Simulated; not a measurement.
# Gd2Ni4Ga4, r2SCAN: a self-consistent calculation at fixed positions

Program: an electronic-structure code (development build), plane waves with its own PAW datasets. The cell is a known structure type with other elements put in, at an estimated volume. It was generated, and needn't be a real material.

## Input

Lengths are in Å, energies in eV and positions fractional. Keys for the starting density, mixing and convergence are left out.

```yaml
crystal:
  lattice:
    - [3.93003105, 3.93003105, 0.0]
    - [5.89504608, 1.96501503, -5.15809642]
    - [1.96501503, 5.89504608, -5.15809642]
  atoms:
    - { symbol: Gd, position: [0.0, 0.0, 0.0] }
    - { symbol: Gd, position: [0.5, 0.5, 0.5] }
    - { symbol: Ni, position: [0.25, 0.0, 0.5] }
    - { symbol: Ni, position: [0.75, 0.5, 0.0] }
    - { symbol: Ni, position: [0.25, 0.5, 0.0] }
    - { symbol: Ni, position: [0.75, 0.0, 0.5] }
    - { symbol: Ga, position: [0.25, 0.125, 0.125] }
    - { symbol: Ga, position: [0.75, 0.625, 0.625] }
    - { symbol: Ga, position: [0.25, 0.375, 0.375] }
    - { symbol: Ga, position: [0.75, 0.875, 0.875] }
kpoints:
  mp_grid: { grid: [5, 4, 4], shift: [0.5, 0.5, 0.5] }
magnetization:
  spin_polarized: true
scf:
  occupations: { method: fermi_dirac, width: 0.0307 }
hamiltonian:
  pseudopotentials: { kind: paw }
  xc: r2scan
basis:
  ecutwfc: 500
```

## Result

- Free energy: -57240.2441 eV per cell, -5724.0244 eV per atom (its zero depends on the PAW datasets)
- Energy extrapolated to zero smearing: -57240.2380 eV per cell
- Valence electrons: 160
- k-points at the start of the run: 26
- Spin: collinear
- Total spin moment of the cell: about 15.6 μB

Electrons near each atom are the smooth valence density's integral over a sphere (radii in Å: Gd 1.40, Ni 1.38, Ga 1.40). The spheres may overlap, only waves up to 11 Å⁻¹ are summed, and the values aren't ionic charges. The spin moments are the program's own, from other spheres that don't overlap.

| Atom | Electrons | Spin moment, μB |
|---|---|---|
| Gd 1 | 15.68 | 7.12 |
| Gd 2 | 15.68 | 7.12 |
| Ni 3 | 17.83 | 0.29 |
| Ni 4 | 17.83 | 0.29 |
| Ni 5 | 17.83 | 0.29 |
| Ni 6 | 17.83 | 0.29 |
| Ga 7 | 12.54 | -0.01 |
| Ga 8 | 12.54 | -0.01 |
| Ga 9 | 12.54 | -0.01 |
| Ga 10 | 12.54 | -0.01 |

Long-wave Fourier components of the smooth valence density, as its integral over the cell times exp(-iG·r), in electrons:

| h k l | d, Å | Re | Im |
|---|---|---|---|
| 0 1 1 | 5.158 | -36.2 | 0.00 |
| 1 1 2 | 3.673 | -4.30 | 0.00 |
| 1 2 1 | 3.673 | -4.30 | 0.00 |
| 1 0 1 | 3.673 | -4.30 | 0.00 |
| 1 1 0 | 3.673 | -4.30 | 0.00 |
| 0 1 -1 | 2.779 | 1.64 | 0.00 |
| 2 2 2 | 2.779 | 1.62 | 0.00 |
| 1 2 3 | 2.588 | 41.5 | 0.00 |
| 1 3 2 | 2.588 | 41.5 | 0.00 |
| 1 0 -1 | 2.588 | 41.6 | 0.00 |
| 1 -1 0 | 2.588 | 41.6 | 0.00 |
| 0 2 2 | 2.579 | 34.6 | 0.00 |
| 0 0 2 | 2.446 | 65.5 | 0.00 |
| 0 2 0 | 2.446 | 65.5 | 0.00 |

This state isn't known to be the ground state.
